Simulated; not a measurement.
# Na8C8, PBE: a self-consistent calculation at fixed positions

Program: an electronic-structure code (development build), plane waves with its own PAW datasets. The cell is disordered. It was generated, and needn't be a real material.

## Input

Lengths are in Å, energies in eV and positions fractional. Keys for the starting density, mixing and convergence are left out.

```yaml
crystal:
  lattice:
    - [7.142659, -0.274577, 0.327877]
    - [-0.897166, 6.334519, 0.101771]
    - [0.224327, 0.548417, 6.648392]
  atoms:
    - { symbol: Na, position: [0.836208, 0.496333, 0.822118] }
    - { symbol: Na, position: [0.61815, 0.390215, 0.446911] }
    - { symbol: Na, position: [0.478231, 0.734692, 0.699313] }
    - { symbol: Na, position: [0.428938, 0.3493, 0.047119] }
    - { symbol: Na, position: [0.208698, 0.313921, 0.669557] }
    - { symbol: Na, position: [0.350954, 0.74781, 0.257889] }
    - { symbol: Na, position: [0.008883, 0.357537, 0.216251] }
    - { symbol: Na, position: [0.846428, 0.034741, 0.585619] }
    - { symbol: C, position: [0.662187, 0.010351, 0.272137] }
    - { symbol: C, position: [0.840919, 0.885422, 0.097975] }
    - { symbol: C, position: [0.297067, 0.106475, 0.370975] }
    - { symbol: C, position: [0.149486, 0.913293, 0.006971] }
    - { symbol: C, position: [0.123768, 0.877052, 0.717548] }
    - { symbol: C, position: [0.005948, 0.846727, 0.317709] }
    - { symbol: C, position: [0.19048, 0.629073, 0.944605] }
    - { symbol: C, position: [0.052037, 0.602933, 0.496916] }
kpoints:
  mp_grid: { grid: [3, 3, 3], shift: [0.5, 0.5, 0.5] }
magnetization:
  spin_polarized: false
scf:
  occupations: { method: fermi_dirac }
  lower_state_search: "off"
hamiltonian:
  pseudopotentials: { kind: paw }
  xc: pbe
basis:
  ecutwfc: 420
```

## Result

- Free energy: -13867.9653 eV per cell, -866.7478 eV per atom (its zero depends on the PAW datasets)
- Energy extrapolated to zero smearing: -13867.8363 eV per cell
- Valence electrons: 104
- k-points at the start of the run: 14
- Spin: not polarised

Electrons near each atom are the smooth valence density's integral over a sphere (radii in Å: Na 1.40, C 1.06). The spheres may overlap, only waves up to 11 Å⁻¹ are summed, and the values aren't ionic charges.

| Atom | Electrons |
|---|---|
| Na 1 | 8.30 |
| Na 2 | 8.27 |
| Na 3 | 8.29 |
| Na 4 | 8.28 |
| Na 5 | 8.32 |
| Na 6 | 8.41 |
| Na 7 | 8.30 |
| Na 8 | 8.32 |
| C 9 | 3.16 |
| C 10 | 3.16 |
| C 11 | 3.09 |
| C 12 | 3.20 |
| C 13 | 3.13 |
| C 14 | 3.19 |
| C 15 | 3.29 |
| C 16 | 3.22 |

Long-wave Fourier components of the smooth valence density, as its integral over the cell times exp(-iG·r), in electrons:

| h k l | d, Å | Re | Im |
|---|---|---|---|
| 1 0 0 | 7.011 | 4.87 | -8.04 |
| 0 0 1 | 6.617 | -7.56 | -1.88 |
| 0 1 0 | 6.261 | -9.06 | 0.55 |
| 1 -1 0 | 5.171 | -0.08 | 4.24 |
| 1 0 1 | 5.056 | -2.09 | -4.14 |
| 0 1 1 | 4.814 | -8.83 | -2.21 |
| 1 0 -1 | 4.600 | 2.79 | -8.65 |
| 0 1 -1 | 4.321 | -3.37 | 7.79 |
| 1 1 0 | 4.291 | 8.52 | 0.04 |
| 1 -1 -1 | 4.114 | 0.27 | -13.2 |
| 1 -1 1 | 4.036 | -1.45 | 2.22 |
| 1 1 1 | 3.838 | 0.93 | -2.08 |
| 2 0 0 | 3.505 | 2.13 | 8.53 |
| 1 1 -1 | 3.401 | -9.74 | 6.21 |

This state isn't known to be the ground state.
